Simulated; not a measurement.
# Eu2Cu3S2O2, PBE: a self-consistent calculation at fixed positions

Program: an electronic-structure code (development build), plane waves with its own PAW datasets. The cell is a known structure type with other elements put in, then strained and with its atoms displaced. It was generated, and needn't be a real material.

## Input

Lengths are in Å, energies in eV and positions fractional. Keys for the starting density, mixing and convergence are left out.

```yaml
crystal:
  lattice:
    - [-0.019613, 4.027277, -0.041602]
    - [4.096509, -0.019613, 0.043818]
    - [1.936629, 2.100501, -9.497127]
  atoms:
    - { symbol: Eu, position: [0.558778, 0.582423, 0.813969] }
    - { symbol: Eu, position: [0.382031, 0.432403, 0.193843] }
    - { symbol: Cu, position: [0.94723, 0.993614, 0.001231] }
    - { symbol: S, position: [0.21652, 0.159366, 0.657177] }
    - { symbol: S, position: [0.821179, 0.8305, 0.359509] }
    - { symbol: Cu, position: [0.272807, 0.727704, 0.509241] }
    - { symbol: Cu, position: [0.747382, 0.282302, 0.512358] }
    - { symbol: O, position: [0.976774, 0.507041, 0.018507] }
    - { symbol: O, position: [0.458142, 0.021653, 0.013392] }
kpoints:
  mp_grid: { grid: [5, 5, 2], shift: [0.0, 0.5, 0.5] }
magnetization:
  spin_polarized: false
scf:
  occupations: { method: fermi_dirac }
  lower_state_search: "off"
hamiltonian:
  pseudopotentials: { kind: paw }
  xc: pbe
basis:
  ecutwfc: 420
```

## Result

- Free energy: -40340.3715 eV per cell, -4482.2635 eV per atom (its zero depends on the PAW datasets)
- Energy extrapolated to zero smearing: -40339.4525 eV per cell
- Valence electrons: 115
- k-points at the start of the run: 25
- Spin: not polarised

Electrons near each atom are the smooth valence density's integral over a sphere (radii in Å: Eu 1.40, Cu 1.40, S 1.32, O 0.95). The spheres may overlap, only waves up to 11 Å⁻¹ are summed, and the values aren't ionic charges.

| Atom | Electrons |
|---|---|
| Eu 1 | 14.65 |
| Eu 2 | 14.65 |
| Cu 3 | 18.79 |
| S 4 | 5.38 |
| S 5 | 5.35 |
| Cu 6 | 18.48 |
| Cu 7 | 18.51 |
| O 8 | 5.58 |
| O 9 | 5.59 |

Long-wave Fourier components of the smooth valence density, as its integral over the cell times exp(-iG·r), in electrons:

| h k l | d, Å | Re | Im |
|---|---|---|---|
| 0 0 1 | 9.495 | -1.58 | 1.23 |
| 0 0 2 | 4.748 | 39.5 | -5.81 |
| 0 1 0 | 4.021 | -6.74 | 1.47 |
| 0 1 1 | 3.986 | 7.09 | 0.83 |
| 1 0 1 | 3.955 | 3.11 | 0.23 |
| 1 0 0 | 3.923 | -4.51 | 0.80 |
| 0 1 -1 | 3.473 | 15.9 | -0.32 |
| 1 0 2 | 3.429 | 12.0 | 6.47 |
| 0 1 2 | 3.406 | 10.5 | 1.00 |
| 1 0 -1 | 3.366 | 14.9 | 5.91 |
| 0 0 3 | 3.165 | -18.3 | 3.42 |
| 1 -1 0 | 2.885 | 0.50 | 6.01 |
| 1 1 1 | 2.858 | -0.49 | 11.0 |
| 0 1 -2 | 2.815 | 30.5 | 0.10 |

This state isn't known to be the ground state.
